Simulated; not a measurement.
# Hf2Si2Te2B, r2SCANh: a self-consistent calculation at fixed positions

Program: an electronic-structure code (development build), plane waves with its own PAW datasets. The cell is a crystal's, with a point defect. It was generated, and needn't be a real material.

## Input

Lengths are in Å, energies in eV and positions fractional. Keys for the starting density, mixing and convergence are left out.

```yaml
crystal:
  lattice:
    - [3.859374, -0.057478, 0.170111]
    - [-0.057478, 3.730435, -0.04558]
    - [0.451002, -0.120844, 10.12408]
  atoms:
    - { symbol: Hf, position: [0.996173, 0.481341, 0.215766] }
    - { symbol: Hf, position: [0.505778, 0.995133, 0.780545] }
    - { symbol: Si, position: [0.992766, 0.0067, 0.99443] }
    - { symbol: Si, position: [0.501912, 0.491472, 0.990637] }
    - { symbol: Te, position: [0.006577, 0.505477, 0.652981] }
    - { symbol: Te, position: [0.481983, 0.01514, 0.359425] }
    - { symbol: B, position: [0.019143, 0.517716, 0.947755] }
kpoints:
  mp_grid: { grid: [3, 3, 1], shift: [0, 0, 0] }
magnetization:
  spin_polarized: false
scf:
  occupations: { method: fermi_dirac }
hamiltonian:
  pseudopotentials: { kind: paw }
  xc: r2scanh
basis:
  ecutwfc: 500
```

## Result

The hybrid ran on the mesh above. Its free energy and density were then corrected to a 5×5×2 mesh, by adding the change that an r2SCAN run showed between the two meshes.

- Free energy: -46887.7634 eV per cell, -6698.2519 eV per atom (its zero depends on the PAW datasets)
- Valence electrons: 95
- k-points at the start of the run: 5
- Spin: not polarised

Electrons near each atom are the smooth valence density's integral over a sphere (radii in Å: Hf 1.40, Si 1.40, Te 1.40, B 1.15). The spheres may overlap, only waves up to 11 Å⁻¹ are summed, and the values aren't ionic charges.

| Atom | Electrons |
|---|---|
| Hf 1 | 23.74 |
| Hf 2 | 23.88 |
| Si 3 | 3.97 |
| Si 4 | 3.87 |
| Te 5 | 14.24 |
| Te 6 | 14.18 |
| B 7 | 3.29 |

Long-wave Fourier components of the smooth valence density, as its integral over the cell times exp(-iG·r), in electrons:

| h k l | d, Å | Re | Im |
|---|---|---|---|
| 0 0 1 | 10.092 | 1.59 | 2.05 |
| 0 0 2 | 5.046 | -40.4 | 1.46 |
| 1 0 0 | 3.847 | 1.88 | -0.69 |
| 0 1 0 | 3.728 | -1.69 | -2.36 |
| 1 0 1 | 3.704 | 2.01 | -18.9 |
| 0 1 -1 | 3.523 | 1.27 | -19.4 |
| 1 0 -1 | 3.494 | 3.39 | 20.7 |
| 0 1 1 | 3.473 | -6.51 | 19.4 |
| 0 0 3 | 3.364 | 1.35 | -1.25 |
| 1 0 2 | 3.198 | 0.88 | -33.3 |
| 0 1 -2 | 3.031 | -0.24 | -29.7 |
| 0 1 2 | 2.967 | -0.10 | 32.1 |
| 1 0 -2 | 2.937 | -0.63 | 29.8 |
| 1 -1 0 | 2.716 | -48.8 | 0.90 |

This state isn't known to be the ground state.
